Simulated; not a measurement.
# O6B2Gd2AlP, r2SCAN: a self-consistent calculation at fixed positions

Program: an electronic-structure code (development build), plane waves with its own PAW datasets. The cell is a stack of two films. It was generated, and needn't be a real material.

## Input

Lengths are in Å, energies in eV and positions fractional. Keys for the starting density, mixing and convergence are left out.

```yaml
crystal:
  lattice:
    - [3.90153, -0.097928, 0.080636]
    - [2.035573, -3.455648, 0.01523]
    - [0.263912, 0.094811, 13.126092]
  atoms:
    - { symbol: O, position: [0.554455, 0.454735, 0.620263] }
    - { symbol: O, position: [0.709854, 0.149976, 0.26324] }
    - { symbol: O, position: [0.54694, 0.019548, 0.618332] }
    - { symbol: O, position: [0.264544, 0.153048, 0.266704] }
    - { symbol: O, position: [0.116363, 0.446364, 0.621103] }
    - { symbol: O, position: [0.262846, 0.601151, 0.264907] }
    - { symbol: B, position: [0.744877, 0.64584, 0.617627] }
    - { symbol: B, position: [0.077452, 0.970162, 0.268641] }
    - { symbol: Gd, position: [0.407004, 0.312998, 0.444011] }
    - { symbol: Gd, position: [0.413949, 0.304359, 0.086209] }
    - { symbol: Al, position: [0.214541, 0.60396, 0.813962] }
    - { symbol: P, position: [0.544161, 0.943896, 0.872449] }
kpoints:
  mp_grid: { grid: [5, 5, 2], shift: [0.0, 0.5, 0.0] }
magnetization:
  spin_polarized: false
scf:
  occupations: { method: methfessel_paxton, width: 0.0688 }
hamiltonian:
  pseudopotentials: { kind: paw }
  xc: r2scan
basis:
  ecutwfc: 500
```

## Result

- Free energy: -23687.7236 eV per cell, -1973.9770 eV per atom (its zero depends on the PAW datasets)
- Energy extrapolated to zero smearing: -23687.7249 eV per cell
- Valence electrons: 86
- k-points at the start of the run: 26
- Spin: not polarised

Electrons near each atom are the smooth valence density's integral over a sphere (radii in Å: O 0.95, B 1.15, Gd 1.40, Al 1.40, P 1.39). The spheres may overlap, only waves up to 11 Å⁻¹ are summed, and the values aren't ionic charges.

| Atom | Electrons |
|---|---|
| O 1 | 5.91 |
| O 2 | 6.04 |
| O 3 | 5.95 |
| O 4 | 5.99 |
| O 5 | 6.03 |
| O 6 | 5.99 |
| B 7 | 6.84 |
| B 8 | 7.20 |
| Gd 9 | 15.83 |
| Gd 10 | 15.80 |
| Al 11 | 1.99 |
| P 12 | 4.63 |

Long-wave Fourier components of the smooth valence density, as its integral over the cell times exp(-iG·r), in electrons:

| h k l | d, Å | Re | Im |
|---|---|---|---|
| 0 0 1 | 13.117 | -14.1 | -15.4 |
| 0 0 2 | 6.558 | -0.16 | -13.8 |
| 0 0 3 | 4.372 | 5.34 | 7.39 |
| 1 1 0 | 3.457 | -8.38 | 30.5 |
| 0 1 0 | 3.403 | -8.71 | -27.5 |
| 1 1 1 | 3.366 | 14.1 | -9.35 |
| 1 1 -1 | 3.320 | -9.90 | 3.32 |
| 1 0 0 | 3.310 | -27.4 | -16.3 |
| 0 1 -1 | 3.307 | 18.7 | 5.54 |
| 0 1 1 | 3.281 | -7.49 | 1.30 |
| 0 0 4 | 3.279 | -7.73 | -7.02 |
| 1 0 1 | 3.242 | -8.20 | 4.53 |
| 1 0 -1 | 3.177 | 14.4 | -3.09 |
| 1 1 2 | 3.095 | -2.12 | 12.8 |

This state isn't known to be the ground state.
